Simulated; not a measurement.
# La3Mg3Bi3, r2SCAN: a self-consistent calculation at fixed positions

Program: an electronic-structure code (development build), plane waves with its own PAW datasets. The cell is a known structure type with other elements put in, at an estimated volume. It was generated, and needn't be a real material.

## Input

Lengths are in Å, energies in eV and positions fractional. Keys for the starting density, mixing and convergence are left out.

```yaml
crystal:
  lattice:
    - [7.847086, 0.0, 0.0]
    - [-3.923543, 6.795779, 0.0]
    - [0.0, 0.0, 4.799247]
  atoms:
    - { symbol: La, position: [0.42374, 0.0, 0.0] }
    - { symbol: La, position: [0.57626, 0.57626, 0.0] }
    - { symbol: La, position: [0.0, 0.42374, 0.0] }
    - { symbol: Mg, position: [0.7552, 0.0, 0.5] }
    - { symbol: Mg, position: [0.2448, 0.2448, 0.5] }
    - { symbol: Mg, position: [0.0, 0.7552, 0.5] }
    - { symbol: Bi, position: [0.0, 0.0, 0.0] }
    - { symbol: Bi, position: [0.6667, 0.3333, 0.5] }
    - { symbol: Bi, position: [0.3333, 0.6667, 0.5] }
kpoints:
  mp_grid: { grid: [3, 3, 4], shift: [0.0, 0.0, 0.0] }
magnetization:
  spin_polarized: false
scf:
  occupations: { method: methfessel_paxton, width: 0.0113 }
  lower_state_search: "off"
hamiltonian:
  pseudopotentials: { kind: paw }
  xc: r2scan
basis:
  ecutwfc: 500
```

## Result

- Free energy: -61811.6772 eV per cell, -6867.9641 eV per atom (its zero depends on the PAW datasets)
- Energy extrapolated to zero smearing: -61811.6770 eV per cell
- Valence electrons: 108
- k-points at the start of the run: 12
- Spin: not polarised

Electrons near each atom are the smooth valence density's integral over a sphere (radii in Å: La 1.40, Mg 1.40, Bi 1.40). The spheres may overlap, only waves up to 11 Å⁻¹ are summed, and the values aren't ionic charges.

| Atom | Electrons |
|---|---|
| La 1 | 8.22 |
| La 2 | 8.22 |
| La 3 | 8.22 |
| Mg 4 | 8.88 |
| Mg 5 | 8.88 |
| Mg 6 | 8.88 |
| Bi 7 | 12.98 |
| Bi 8 | 13.07 |
| Bi 9 | 13.07 |

Long-wave Fourier components of the smooth valence density, as its integral over the cell times exp(-iG·r), in electrons:

| h k l | d, Å | Re | Im |
|---|---|---|---|
| 0 1 0 | 6.796 | 2.95 | 0.00 |
| 1 0 0 | 6.796 | 2.95 | 0.00 |
| 1 -1 0 | 6.796 | 2.93 | 0.00 |
| 0 0 1 | 4.799 | -15.7 | 0.00 |
| 1 1 0 | 3.924 | 16.1 | 5.03 |
| 1 -2 0 | 3.924 | 16.1 | 5.03 |
| 2 -1 0 | 3.924 | 16.1 | -5.03 |
| 0 1 1 | 3.920 | 7.31 | 0.00 |
| 0 1 -1 | 3.920 | 7.31 | 0.00 |
| 1 0 1 | 3.920 | 7.31 | 0.00 |
| 1 0 -1 | 3.920 | 7.31 | 0.00 |
| 1 -1 1 | 3.920 | 7.32 | 0.00 |
| 1 -1 -1 | 3.920 | 7.32 | 0.00 |
| 0 2 0 | 3.398 | 2.81 | 0.00 |

This state isn't known to be the ground state.
